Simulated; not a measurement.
# Pd10In5Sb, revPBE: a self-consistent calculation at fixed positions

Program: an electronic-structure code (development build), plane waves with its own PAW datasets. The cell is a crystal's, with a point defect. It was generated, and needn't be a real material.

## Input

Lengths are in Å, energies in eV and positions fractional. Keys for the starting density, mixing and convergence are left out.

```yaml
crystal:
  lattice:
    - [10.979759, -0.000895, -0.005913]
    - [-0.000455, 5.571182, -0.002855]
    - [-0.002274, -0.002161, 4.218843]
  atoms:
    - { symbol: Pd, position: [0.225984, 0.085181, 0.966735] }
    - { symbol: Pd, position: [0.779246, 0.915309, 0.960942] }
    - { symbol: Pd, position: [0.724175, 0.387766, 0.972896] }
    - { symbol: Pd, position: [0.238534, 0.581992, 0.053231] }
    - { symbol: In, position: [0.155665, 0.308069, 0.457142] }
    - { symbol: Sb, position: [0.840294, 0.65372, 0.507102] }
    - { symbol: In, position: [0.642117, 0.126928, 0.489548] }
    - { symbol: In, position: [0.351998, 0.811911, 0.51672] }
    - { symbol: Pd, position: [0.998258, 0.543671, 0.013813] }
    - { symbol: Pd, position: [0.497605, 0.031753, 0.982585] }
    - { symbol: Pd, position: [0.397114, 0.27521, 0.493244] }
    - { symbol: Pd, position: [0.622604, 0.683858, 0.471803] }
    - { symbol: Pd, position: [0.880819, 0.18683, 0.508041] }
    - { symbol: Pd, position: [0.113703, 0.817283, 0.455735] }
    - { symbol: In, position: [0.99178, 0.972894, 0.021201] }
    - { symbol: In, position: [0.48368, 0.512494, 0.966272] }
kpoints:
  mp_grid: { grid: [2, 3, 4], shift: [0.5, 0.0, 0.5] }
magnetization:
  spin_polarized: false
scf:
  occupations: { method: fermi_dirac }
  lower_state_search: "off"
hamiltonian:
  pseudopotentials: { kind: paw }
  xc: revpbe
basis:
  ecutwfc: 420
```

## Result

- Free energy: -104296.2911 eV per cell, -6518.5182 eV per atom (its zero depends on the PAW datasets)
- Energy extrapolated to zero smearing: -104296.1731 eV per cell
- Valence electrons: 260
- k-points at the start of the run: 12
- Spin: not polarised

Electrons near each atom are the smooth valence density's integral over a sphere (radii in Å: Pd 1.40, In 1.40, Sb 1.40). The spheres may overlap, only waves up to 11 Å⁻¹ are summed, and the values aren't ionic charges.

| Atom | Electrons |
|---|---|
| Pd 1 | 17.48 |
| Pd 2 | 17.65 |
| Pd 3 | 17.41 |
| Pd 4 | 17.55 |
| In 5 | 11.77 |
| Sb 6 | 13.41 |
| In 7 | 11.79 |
| In 8 | 11.66 |
| Pd 9 | 17.46 |
| Pd 10 | 17.40 |
| Pd 11 | 17.49 |
| Pd 12 | 17.56 |
| Pd 13 | 17.46 |
| Pd 14 | 17.58 |
| In 15 | 12.04 |
| In 16 | 11.71 |

Long-wave Fourier components of the smooth valence density, as its integral over the cell times exp(-iG·r), in electrons:

| h k l | d, Å | Re | Im |
|---|---|---|---|
| 1 0 0 | 10.980 | 3.21 | 2.59 |
| 0 1 0 | 5.571 | 6.00 | 2.43 |
| 2 0 0 | 5.490 | -13.9 | -1.56 |
| 1 -1 0 | 4.968 | 0.05 | -11.7 |
| 1 1 0 | 4.968 | -2.20 | 11.3 |
| 0 0 1 | 4.219 | 7.11 | -2.77 |
| 1 0 -1 | 3.940 | 14.5 | 3.42 |
| 1 0 1 | 3.937 | -5.28 | -10.6 |
| 2 -1 0 | 3.911 | -12.2 | 1.61 |
| 2 1 0 | 3.910 | 15.4 | 4.03 |
| 3 0 0 | 3.660 | -13.5 | -2.54 |
| 0 1 -1 | 3.365 | -7.44 | -6.68 |
| 0 1 1 | 3.362 | 3.66 | 6.98 |
| 2 0 -1 | 3.347 | 9.13 | -0.71 |

This state isn't known to be the ground state.
